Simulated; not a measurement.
# Ir2Sn2Zn, a composed functional: a self-consistent calculation at fixed positions

Program: an electronic-structure code (development build), plane waves with its own PAW datasets. The cell is a known structure type with other elements put in, at an estimated volume. It was generated, and needn't be a real material.

## Input

Lengths are in Å, energies in eV and positions fractional. Keys for the starting density, mixing and convergence are left out.

```yaml
crystal:
  lattice:
    - [0.0, 3.543057, 0.0]
    - [3.543057, 0.0, 0.0]
    - [1.771529, 1.771529, -7.545512]
  atoms:
    - { symbol: Ir, position: [0.37347, 0.37347, 0.25306] }
    - { symbol: Ir, position: [0.62653, 0.62653, 0.74694] }
    - { symbol: Sn, position: [0.75, 0.25, 0.5] }
    - { symbol: Sn, position: [0.25, 0.75, 0.5] }
    - { symbol: Zn, position: [0.0, 0.0, 0.0] }
kpoints:
  mp_grid: { grid: [5, 5, 3], shift: [0.5, 0.5, 0.0] }
magnetization:
  spin_polarized: false
scf:
  occupations: { method: fermi_dirac }
  lower_state_search: "off"
hamiltonian:
  pseudopotentials: { kind: paw }
  xc: { exchange: rpbe, correlation: lyp }
basis:
  ecutwfc: 420
```

## Result

- Free energy: -39245.0629 eV per cell, -7849.0126 eV per atom (its zero depends on the PAW datasets)
- Energy extrapolated to zero smearing: -39245.0326 eV per cell
- Valence electrons: 74
- k-points at the start of the run: 24
- Spin: not polarised

Electrons near each atom are the smooth valence density's integral over a sphere (radii in Å: Ir 1.40, Sn 1.40, Zn 1.40). The spheres may overlap, only waves up to 11 Å⁻¹ are summed, and the values aren't ionic charges.

| Atom | Electrons |
|---|---|
| Ir 1 | 16.08 |
| Ir 2 | 16.08 |
| Sn 3 | 13.22 |
| Sn 4 | 13.22 |
| Zn 5 | 10.85 |

Long-wave Fourier components of the smooth valence density, as its integral over the cell times exp(-iG·r), in electrons:

| h k l | d, Å | Re | Im |
|---|---|---|---|
| 0 0 1 | 7.545 | -14.6 | 0.00 |
| 0 0 2 | 3.773 | 4.48 | 0.00 |
| 0 1 0 | 3.449 | -6.75 | 0.00 |
| 0 1 1 | 3.449 | -6.75 | 0.00 |
| 1 0 0 | 3.449 | -6.75 | 0.00 |
| 1 0 1 | 3.449 | -6.75 | 0.00 |
| 0 1 2 | 2.897 | 22.4 | 0.00 |
| 0 1 -1 | 2.897 | 22.4 | 0.00 |
| 1 0 2 | 2.897 | 22.4 | 0.00 |
| 1 0 -1 | 2.897 | 22.4 | 0.00 |
| 0 0 3 | 2.515 | -4.77 | 0.00 |
| 1 1 1 | 2.505 | 9.95 | 0.00 |
| 1 -1 0 | 2.505 | 9.95 | 0.00 |
| 1 1 0 | 2.378 | 19.9 | 0.00 |

This state isn't known to be the ground state.
